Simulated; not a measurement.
# In2Te4Lu2, a composed functional: a self-consistent calculation at fixed positions

Program: an electronic-structure code (development build), plane waves with its own PAW datasets. The cell is a known structure type with other elements put in, then strained and with its atoms displaced. It was generated, and needn't be a real material.

## Input

Lengths are in Å, energies in eV and positions fractional. Keys for the starting density, mixing and convergence are left out.

```yaml
crystal:
  lattice:
    - [-0.234674, 6.276925, 0.06817]
    - [6.878832, -0.234674, -0.00503]
    - [3.326992, 2.954543, -6.302027]
  atoms:
    - { symbol: In, position: [0.465746, 0.471459, 0.029189] }
    - { symbol: In, position: [0.256893, 0.759502, 0.539221] }
    - { symbol: Te, position: [0.372845, 0.373124, 0.804498] }
    - { symbol: Te, position: [0.625975, 0.121953, 0.232347] }
    - { symbol: Te, position: [0.84557, 0.855523, 0.783772] }
    - { symbol: Te, position: [0.150708, 0.568897, 0.263278] }
    - { symbol: Lu, position: [0.958781, 0.959052, 0.032168] }
    - { symbol: Lu, position: [0.783087, 0.248262, 0.494478] }
kpoints:
  mp_grid: { grid: [2, 2, 2], shift: [0, 0, 0] }
magnetization:
  spin_polarized: false
scf:
  occupations: { method: fermi_dirac }
hamiltonian:
  pseudopotentials: { kind: paw }
  xc: { preset: r2scan0, exx: 0.389 }
basis:
  ecutwfc: 500
```

## Result

The hybrid ran on the mesh above. Its free energy and density were then corrected to a 3×3×3 mesh, by adding the change that an r2SCAN run showed between the two meshes.

- Free energy: -68676.4057 eV per cell, -8584.5507 eV per atom (its zero depends on the PAW datasets)
- Valence electrons: 140
- k-points at the start of the run: 8
- Spin: not polarised

Electrons near each atom are the smooth valence density's integral over a sphere (radii in Å: In 1.40, Te 1.40, Lu 1.40). The spheres may overlap, only waves up to 11 Å⁻¹ are summed, and the values aren't ionic charges.

| Atom | Electrons |
|---|---|
| In 1 | 11.89 |
| In 2 | 11.50 |
| Te 3 | 14.40 |
| Te 4 | 14.36 |
| Te 5 | 14.39 |
| Te 6 | 14.45 |
| Lu 7 | 22.87 |
| Lu 8 | 22.88 |

Long-wave Fourier components of the smooth valence density, as its integral over the cell times exp(-iG·r), in electrons:

| h k l | d, Å | Re | Im |
|---|---|---|---|
| 0 0 1 | 6.332 | 7.73 | -5.48 |
| 0 1 1 | 6.036 | 2.42 | 12.1 |
| 0 1 0 | 6.035 | 7.78 | -10.2 |
| 1 0 0 | 5.663 | 11.3 | 14.0 |
| 1 0 1 | 5.568 | 3.89 | -8.93 |
| 1 -1 0 | 4.801 | 1.95 | 12.3 |
| 1 1 1 | 4.471 | 0.06 | 20.6 |
| 1 -1 -1 | 3.857 | 55.9 | -40.0 |
| 1 -1 1 | 3.796 | 66.2 | 31.7 |
| 1 1 0 | 3.679 | 46.0 | 51.5 |
| 1 1 2 | 3.627 | 48.1 | -46.1 |
| 0 1 2 | 3.597 | 17.0 | -16.7 |
| 0 1 -1 | 3.596 | 15.4 | 11.8 |
| 1 0 -1 | 3.536 | 2.39 | -3.88 |

This state isn't known to be the ground state.
